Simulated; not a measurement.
# Cs3CrF6, BLYP: a self-consistent calculation at fixed positions

Program: an electronic-structure code (development build), plane waves with its own PAW datasets. The cell is a known structure type with other elements put in, then strained and with its atoms displaced. It was generated, and needn't be a real material.

## Input

Lengths are in Å, energies in eV and positions fractional. Keys for the starting density, mixing and convergence are left out.

```yaml
crystal:
  lattice:
    - [0.024486, 4.619266, 4.626657]
    - [4.657874, 0.090089, 4.561054]
    - [4.791759, 4.687547, -0.043795]
  atoms:
    - { symbol: Cs, position: [0.529031, 0.513209, 0.479834] }
    - { symbol: Cr, position: [0.008934, 0.003589, 0.007734] }
    - { symbol: F, position: [0.766153, 0.24394, 0.218432] }
    - { symbol: F, position: [0.2049, 0.801442, 0.219015] }
    - { symbol: F, position: [0.205948, 0.801009, 0.788698] }
    - { symbol: F, position: [0.764501, 0.227522, 0.783109] }
    - { symbol: F, position: [0.223994, 0.210017, 0.792063] }
    - { symbol: F, position: [0.781116, 0.797278, 0.21106] }
    - { symbol: Cs, position: [0.242746, 0.23526, 0.263846] }
    - { symbol: Cs, position: [0.730186, 0.762194, 0.764865] }
kpoints:
  mp_grid: { grid: [4, 4, 4], shift: [0.5, 0.0, 0.5] }
magnetization:
  spin_polarized: false
scf:
  occupations: { method: fermi_dirac }
  lower_state_search: "off"
hamiltonian:
  pseudopotentials: { kind: paw }
  xc: blyp
basis:
  ecutwfc: 420
```

## Result

- Free energy: -25326.7076 eV per cell, -2532.6708 eV per atom (its zero depends on the PAW datasets)
- Energy extrapolated to zero smearing: -25326.5011 eV per cell
- Valence electrons: 83
- k-points at the start of the run: 32
- Spin: not polarised

Electrons near each atom are the smooth valence density's integral over a sphere (radii in Å: Cs 1.40, Cr 1.40, F 0.96). The spheres may overlap, only waves up to 11 Å⁻¹ are summed, and the values aren't ionic charges.

| Atom | Electrons |
|---|---|
| Cs 1 | 6.82 |
| Cr 2 | 13.63 |
| F 3 | 6.69 |
| F 4 | 6.71 |
| F 5 | 6.68 |
| F 6 | 6.68 |
| F 7 | 6.69 |
| F 8 | 6.71 |
| Cs 9 | 6.68 |
| Cs 10 | 6.68 |

Long-wave Fourier components of the smooth valence density, as its integral over the cell times exp(-iG·r), in electrons:

| h k l | d, Å | Re | Im |
|---|---|---|---|
| 0 0 1 | 5.456 | 14.6 | -1.44 |
| 1 1 1 | 5.390 | 12.4 | -0.94 |
| 1 0 0 | 5.352 | 12.5 | 0.88 |
| 0 1 0 | 5.253 | 15.6 | -0.49 |
| 0 1 1 | 4.710 | 20.0 | 0.58 |
| 1 1 0 | 4.615 | 20.0 | -3.50 |
| 1 0 1 | 4.606 | 19.7 | -1.96 |
| 1 1 2 | 3.351 | 10.8 | -1.95 |
| 1 0 -1 | 3.336 | 10.9 | 0.18 |
| 2 1 1 | 3.269 | 9.95 | -2.44 |
| 1 2 1 | 3.258 | 10.7 | -0.18 |
| 0 1 -1 | 3.252 | 11.1 | -0.17 |
| 1 -1 0 | 3.238 | 10.6 | -4.42 |
| 0 1 2 | 2.873 | 3.83 | -0.57 |

This state isn't known to be the ground state.
